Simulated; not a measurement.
# TbTiPt, r2SCAN: a self-consistent calculation at fixed positions

Program: an electronic-structure code (development build), plane waves with its own PAW datasets. The cell is a known structure type with other elements put in, then strained and with its atoms displaced. It was generated, and needn't be a real material.

## Input

Lengths are in Å, energies in eV and positions fractional. Keys for the starting density, mixing and convergence are left out.

```yaml
crystal:
  lattice:
    - [0.007408, 3.076851, 3.077831]
    - [3.111248, -0.025127, 3.110365]
    - [3.123578, 3.121717, -0.037457]
  atoms:
    - { symbol: Tb, position: [0.506186, 0.511967, 0.504443] }
    - { symbol: Ti, position: [0.006362, 0.959736, 0.962981] }
    - { symbol: Pt, position: [0.244285, 0.224795, 0.195123] }
kpoints:
  mp_grid: { grid: [5, 5, 5], shift: [0.5, 0.0, 0.0] }
magnetization:
  spin_polarized: false
scf:
  occupations: { method: cold, width: 0.0666 }
hamiltonian:
  pseudopotentials: { kind: paw }
  xc: r2scan
basis:
  ecutwfc: 500
```

## Result

- Free energy: -24992.9465 eV per cell, -8330.9822 eV per atom (its zero depends on the PAW datasets)
- Energy extrapolated to zero smearing: -24992.9463 eV per cell
- Valence electrons: 49
- k-points at the start of the run: 63
- Spin: not polarised

Electrons near each atom are the smooth valence density's integral over a sphere (radii in Å: Tb 1.40, Ti 1.40, Pt 1.40). The spheres may overlap, only waves up to 11 Å⁻¹ are summed, and the values aren't ionic charges.

| Atom | Electrons |
|---|---|
| Tb 1 | 17.25 |
| Ti 2 | 10.92 |
| Pt 3 | 17.45 |

Long-wave Fourier components of the smooth valence density, as its integral over the cell times exp(-iG·r), in electrons:

| h k l | d, Å | Re | Im |
|---|---|---|---|
| 0 0 1 | 3.631 | -0.83 | -9.69 |
| 0 1 0 | 3.612 | -3.15 | -9.42 |
| 1 1 1 | 3.573 | -12.0 | 16.1 |
| 1 0 0 | 3.562 | -4.42 | -12.3 |
| 0 1 1 | 3.114 | 8.61 | -3.20 |
| 1 1 0 | 3.112 | 8.08 | -1.96 |
| 1 0 1 | 3.111 | 8.76 | -3.57 |
| 0 1 -1 | 2.225 | 21.5 | -1.69 |
| 1 1 2 | 2.208 | 17.5 | 7.66 |
| 1 0 -1 | 2.203 | 20.9 | -3.80 |
| 1 2 1 | 2.200 | 18.2 | 6.32 |
| 1 -1 0 | 2.194 | 21.0 | -2.13 |
| 2 1 1 | 2.176 | 19.5 | 4.50 |
| 1 0 2 | 1.891 | -6.71 | 6.71 |

This state isn't known to be the ground state.
